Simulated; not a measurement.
# Cd2Ge2Li4S8, r2SCAN: a self-consistent calculation at fixed positions

Program: an electronic-structure code (development build), plane waves with its own PAW datasets. The cell is a slab in vacuum. It was generated, and needn't be a real material.

## Input

Lengths are in Å, energies in eV and positions fractional. Keys for the starting density, mixing and convergence are left out.

```yaml
crystal:
  lattice:
    - [6.469183, 0.0, 0.0]
    - [0.474182, -6.590435, 0.0]
    - [0.0, 0.0, 23.28269136]
  atoms:
    - { symbol: Cd, position: [0.347636, 0.864926, 0.63433643] }
    - { symbol: Cd, position: [0.863216, 0.150575, 0.4577664] }
    - { symbol: Ge, position: [0.367155, 0.832394, 0.4575866] }
    - { symbol: Ge, position: [0.852627, 0.17838, 0.63281868] }
    - { symbol: Li, position: [0.862404, 0.673732, 0.54597323] }
    - { symbol: Li, position: [0.364596, 0.335013, 0.54314622] }
    - { symbol: Li, position: [0.871547, 0.671404, 0.36924907] }
    - { symbol: Li, position: [0.376445, 0.330701, 0.37139011] }
    - { symbol: S, position: [0.756835, 0.872521, 0.6339111] }
    - { symbol: S, position: [0.265151, 0.131872, 0.45815321] }
    - { symbol: S, position: [0.243701, 0.66814, 0.53886416] }
    - { symbol: S, position: [0.745625, 0.341815, 0.55374787] }
    - { symbol: S, position: [0.252626, 0.670776, 0.378407] }
    - { symbol: S, position: [0.751567, 0.335559, 0.36507807] }
    - { symbol: S, position: [0.707925, 0.808232, 0.45955387] }
    - { symbol: S, position: [0.202269, 0.198633, 0.63492193] }
kpoints:
  mp_grid: { grid: [3, 3, 1], shift: [0.5, 0.0, 0.0] }
magnetization:
  spin_polarized: false
scf:
  occupations: { method: fermi_dirac }
  lower_state_search: "off"
hamiltonian:
  pseudopotentials: { kind: paw }
  xc: r2scan
efield:
  axis: 3
  dipole_correction: true
  amplitude: -0.071
basis:
  ecutwfc: 500
```

## Result

- Free energy: -33219.7444 eV per cell, -2076.2340 eV per atom (its zero depends on the PAW datasets)
- Energy extrapolated to zero smearing: -33219.6318 eV per cell
- Valence electrons: 128
- k-points at the start of the run: 5
- Spin: not polarised

Electrons near each atom are the smooth valence density's integral over a sphere (radii in Å: Cd 1.40, Ge 1.40, Li 1.40, S 1.32). The spheres may overlap, only waves up to 11 Å⁻¹ are summed, and the values aren't ionic charges.

| Atom | Electrons |
|---|---|
| Cd 1 | 18.66 |
| Cd 2 | 18.67 |
| Ge 3 | 13.44 |
| Ge 4 | 13.13 |
| Li 5 | 2.86 |
| Li 6 | 2.84 |
| Li 7 | 2.63 |
| Li 8 | 2.68 |
| S 9 | 5.35 |
| S 10 | 5.56 |
| S 11 | 5.33 |
| S 12 | 5.36 |
| S 13 | 5.30 |
| S 14 | 5.18 |
| S 15 | 5.44 |
| S 16 | 5.37 |

Long-wave Fourier components of the smooth valence density, as the integral over the cell of the density times exp(-iG·r), in electrons:

| h k l | d, Å | Re | Im |
|---|---|---|---|
| 0 0 1 | 23.283 | -104 | 14.2 |
| 0 0 2 | 11.641 | 46.9 | -13.8 |
| 0 0 3 | 7.761 | 6.37 | -4.06 |
| 0 1 0 | 6.590 | 29.3 | -1.42 |
| 1 0 0 | 6.452 | 0.41 | -0.07 |
| 0 1 1 | 6.341 | -24.9 | 15.6 |
| 0 1 -1 | 6.341 | -22.1 | -12.9 |
| 1 0 1 | 6.218 | 3.53 | -1.93 |
| 1 0 -1 | 6.218 | -5.03 | 0.29 |
| 0 0 4 | 5.821 | -27.8 | 28.7 |
| 0 1 2 | 5.735 | 11.9 | -15.3 |
| 0 1 -2 | 5.735 | 8.28 | 12.9 |
| 1 0 2 | 5.644 | -3.97 | 4.55 |
| 1 0 -2 | 5.644 | 6.97 | 1.20 |

This state isn't known to be the ground state.
